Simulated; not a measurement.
# Pd4, a composed functional: a self-consistent calculation at fixed positions

Program: an electronic-structure code (development build), plane waves with its own PAW datasets. The cell is a slab in vacuum. It was generated, and needn't be a real material.

## Input

Lengths are in Å, energies in eV and positions fractional. Keys for the starting density, mixing and convergence are left out.

```yaml
crystal:
  lattice:
    - [2.697868, 0.0, 0.0]
    - [-0.006099, 2.702748, 0.0]
    - [0.0, 0.0, 22.61240674]
  atoms:
    - { symbol: Pd, position: [0.265056, 0.712085, 0.37589984] }
    - { symbol: Pd, position: [0.882926, 0.272357, 0.45586646] }
    - { symbol: Pd, position: [0.300612, 0.676667, 0.54320232] }
    - { symbol: Pd, position: [0.849821, 0.21766, 0.62410016] }
kpoints:
  mp_grid: { grid: [7, 7, 1], shift: [0.0, 0.0, 0.0] }
magnetization:
  spin_polarized: false
scf:
  occupations: { method: methfessel_paxton, width: 0.288 }
  lower_state_search: "off"
hamiltonian:
  pseudopotentials: { kind: paw }
  xc: { exchange: r2scan, correlation: pbe }
efield:
  axis: 3
  dipole_correction: true
  amplitude: 0.167
basis:
  ecutwfc: 500
```

## Result

- Free energy: -27939.0461 eV per cell, -6984.7615 eV per atom (its zero depends on the PAW datasets)
- Energy extrapolated to zero smearing: -27939.0346 eV per cell
- Valence electrons: 72
- k-points at the start of the run: 25
- Spin: not polarised

Electrons near each atom are the smooth valence density's integral over a sphere (radii in Å: Pd 1.40). The spheres may overlap, only waves up to 11 Å⁻¹ are summed, and the values aren't ionic charges.

| Atom | Electrons |
|---|---|
| Pd 1 | 17.40 |
| Pd 2 | 17.60 |
| Pd 3 | 17.54 |
| Pd 4 | 17.35 |

Long-wave Fourier components of the smooth valence density, as its integral over the cell times exp(-iG·r), in electrons:

| h k l | d, Å | Re | Im |
|---|---|---|---|
| 0 0 1 | 22.612 | -59.7 | -0.11 |
| 0 0 2 | 11.306 | 30.1 | 0.18 |
| 0 0 3 | 7.537 | 0.49 | -0.19 |
| 0 0 4 | 5.653 | -17.2 | 0.15 |
| 0 0 5 | 4.522 | 15.6 | -0.08 |
| 0 0 6 | 3.769 | -3.06 | -0.03 |
| 0 0 7 | 3.230 | -8.23 | 0.17 |
| 0 0 8 | 2.827 | 9.27 | -0.30 |
| 0 1 0 | 2.703 | -6.61 | -1.09 |
| 1 0 0 | 2.698 | 9.82 | -4.95 |
| 0 1 1 | 2.684 | 15.3 | 3.41 |
| 0 1 -1 | 2.684 | -2.87 | -1.40 |
| 1 0 1 | 2.679 | -16.8 | 6.27 |
| 1 0 -1 | 2.679 | 0.69 | 2.24 |

This state isn't known to be the ground state.
